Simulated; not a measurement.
# Br4Pr4S4, PBE +U: a self-consistent calculation at fixed positions

Program: an electronic-structure code (development build), plane waves with its own PAW datasets. The cell is a known structure type with other elements put in, at an estimated volume. It was generated, and needn't be a real material.

## Input

Lengths are in Å, energies in eV and positions fractional. Keys for the starting density, mixing and convergence are left out.

```yaml
crystal:
  lattice:
    - [6.939203, 0.0, 0.0]
    - [-1.114172, 6.818777, 0.0]
    - [0.0, 0.0, 7.04919]
  atoms:
    - { symbol: Br, position: [0.0847, 0.2872, 0.116] }
    - { symbol: Br, position: [0.9153, 0.2128, 0.616] }
    - { symbol: Br, position: [0.9153, 0.7128, 0.884] }
    - { symbol: Br, position: [0.0847, 0.7872, 0.384] }
    - { symbol: Pr, position: [0.3177, 0.2106, 0.4647] }
    - { symbol: Pr, position: [0.6823, 0.2894, 0.9647] }
    - { symbol: Pr, position: [0.6823, 0.7894, 0.5353] }
    - { symbol: Pr, position: [0.3177, 0.7106, 0.0353] }
    - { symbol: S, position: [0.5543, 0.0083, 0.2396] }
    - { symbol: S, position: [0.4457, 0.4917, 0.7396] }
    - { symbol: S, position: [0.4457, 0.9917, 0.7604] }
    - { symbol: S, position: [0.5543, 0.5083, 0.2604] }
kpoints:
  mp_grid: { grid: [3, 3, 3], shift: [0.5, 0.5, 0.5] }
magnetization:
  spin_polarized: false
scf:
  occupations: { method: fermi_dirac, width: 0.0141 }
hamiltonian:
  pseudopotentials: { kind: paw }
  xc: pbe
  hubbard:
    projectors: all-electron-ortho-atomic
    sites: [{ species: Br, l: p, u_eff: 6.28 }]
basis:
  ecutwfc: 420
```

## Result

- Free energy: -42492.6765 eV per cell, -3541.0564 eV per atom (its zero depends on the PAW datasets)
- Energy extrapolated to zero smearing: -42492.6399 eV per cell
- Valence electrons: 104
- k-points at the start of the run: 14 (the crystal's symmetry wasn't imposed)
- Spin: not polarised

Electrons near each atom are the smooth valence density's integral over a sphere (radii in Å: Br 1.40, Pr 1.40, S 1.32). The spheres may overlap, only waves up to 11 Å⁻¹ are summed, and the values aren't ionic charges.

| Atom | Electrons |
|---|---|
| Br 1 | 6.26 |
| Br 2 | 6.26 |
| Br 3 | 6.26 |
| Br 4 | 6.26 |
| Pr 5 | 10.33 |
| Pr 6 | 10.33 |
| Pr 7 | 10.33 |
| Pr 8 | 10.33 |
| S 9 | 5.40 |
| S 10 | 5.40 |
| S 11 | 5.41 |
| S 12 | 5.41 |

Eigenvalues of the Hubbard occupation matrices (for one spin):

- Br 1 4p: 0.89 0.92 0.95
- Br 2 4p: 0.89 0.92 0.95
- Br 3 4p: 0.89 0.92 0.95
- Br 4 4p: 0.89 0.92 0.95

Long-wave Fourier components of the smooth valence density, as its integral over the cell times exp(-iG·r), in electrons:

| h k l | d, Å | Re | Im |
|---|---|---|---|
| 1 0 0 | 6.848 | -16.4 | 0.00 |
| 1 0 1 | 4.912 | -8.03 | 0.00 |
| 1 0 -1 | 4.912 | 8.03 | 0.00 |
| 0 1 1 | 4.901 | -10.9 | 0.00 |
| 0 1 -1 | 4.901 | -10.9 | 0.00 |
| 1 -1 1 | 4.224 | -21.3 | 0.00 |
| 1 -1 -1 | 4.224 | -21.3 | 0.00 |
| 1 1 1 | 3.783 | 18.5 | 0.00 |
| 1 1 -1 | 3.783 | 18.5 | 0.00 |
| 0 0 2 | 3.525 | 12.6 | 0.00 |
| 2 0 0 | 3.424 | 0.32 | 0.00 |
| 0 2 0 | 3.409 | -23.0 | 0.00 |
| 1 -2 0 | 3.270 | -5.71 | 0.00 |
| 1 0 2 | 3.134 | 3.11 | 0.00 |

This state isn't known to be the ground state.
